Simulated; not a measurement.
# TiO3Eu, PBE +U with spin-orbit coupling: a self-consistent calculation at fixed positions

Program: an electronic-structure code (development build), plane waves with its own PAW datasets. The cell matches entry 2310755 of the Crystallography Open Database, at 1.008 times its volume per atom.

## Input

Lengths are in Å, energies in eV and positions fractional. Keys for the starting density, mixing and convergence are left out.

```yaml
crystal:
  lattice:
    - [3.91602376, 0.0, 0.0]
    - [0.0, 3.91602376, 0.0]
    - [0.0, 0.0, 3.91602376]
  atoms:
    - { symbol: Ti, position: [0.5, 0.5, 0.5], spin: 1, spin_axis: [-0.8255, -0.56436, -0.00694] }
    - { symbol: O, position: [0.5, 0.5, 0.0] }
    - { symbol: O, position: [0.0, 0.5, 0.5] }
    - { symbol: O, position: [0.5, 0.0, 0.5] }
    - { symbol: Eu, position: [0.0, 0.0, 0.0], spin: 7, spin_axis: [-0.42775, -0.54804, 0.71881] }
kpoints:
  mp_grid: { grid: [5, 5, 5], shift: [0.5, 0.5, 0.5] }
magnetization:
  noncollinear: true
  spin_orbit: true
scf:
  occupations: { method: fermi_dirac }
hamiltonian:
  pseudopotentials: { kind: paw_fr }
  xc: pbe
  hubbard:
    projectors: all-electron-ortho-atomic
    sites:
      - { species: Eu, l: f, u_eff: 6.89 }
      - { species: Ti, l: d, u_eff: 1.7 }
basis:
  ecutwfc: 420
```

## Result

- Free energy: -12984.0934 eV per cell, -2596.8187 eV per atom (its zero depends on the PAW datasets)
- Energy extrapolated to zero smearing: -12984.0929 eV per cell
- Valence electrons: 47
- k-points at the start of the run: 63
- Spin: spinor wavefunctions
- Total spin moment of the cell: about (-3.0, -3.8, 5.0) μB

Electrons near each atom are the smooth valence density's integral over a sphere (radii in Å: Ti 1.40, O 0.95, Eu 1.40). The spheres may overlap, only waves up to 11 Å⁻¹ are summed, and the values aren't ionic charges. The spin moments are the program's own, under a smooth weight round each atom that overlaps its neighbours', so an atom can show some of a neighbour's spin and they needn't add up to the total.

| Atom | Electrons | Spin moment (x, y, z), μB |
|---|---|---|
| Ti 1 | 11.99 | -0.01, -0.01, 0.02 |
| O 2 | 5.74 | -0.01, -0.01, 0.01 |
| O 3 | 5.74 | -0.01, -0.01, 0.01 |
| O 4 | 5.74 | -0.01, -0.01, 0.01 |
| Eu 5 | 14.86 | -2.79, -3.56, 4.67 |

Eigenvalues of the Hubbard occupation matrices (spin and orbital together):

- Ti 1 3d: 0.17 0.17 0.18 0.18 0.18 0.19 0.29 0.29 0.29 0.29
- Eu 5 4f: 0.00 0.00 0.00 0.00 0.00 0.00 0.00 0.98 1.00 1.00 1.00 1.00 1.00 1.00

Long-wave Fourier components of the smooth valence density, as its integral over the cell times exp(-iG·r), in electrons:

| h k l | d, Å | Re | Im |
|---|---|---|---|
| 0 0 1 | 3.916 | -1.75 | 0.00 |
| 0 1 0 | 3.916 | -1.75 | 0.00 |
| 1 0 0 | 3.916 | -1.75 | 0.00 |
| 0 1 1 | 2.769 | 11.5 | 0.00 |
| 0 1 -1 | 2.769 | 11.5 | 0.00 |
| 1 0 1 | 2.769 | 11.5 | 0.00 |
| 1 0 -1 | 2.769 | 11.5 | 0.00 |
| 1 1 0 | 2.769 | 11.5 | 0.00 |
| 1 -1 0 | 2.769 | 11.5 | 0.00 |
| 1 1 1 | 2.261 | 12.4 | 0.00 |
| 1 1 -1 | 2.261 | 12.4 | 0.00 |
| 1 -1 1 | 2.261 | 12.4 | 0.00 |
| 1 -1 -1 | 2.261 | 12.4 | 0.00 |
| 0 0 2 | 1.958 | 19.3 | 0.00 |

This state isn't known to be the ground state.
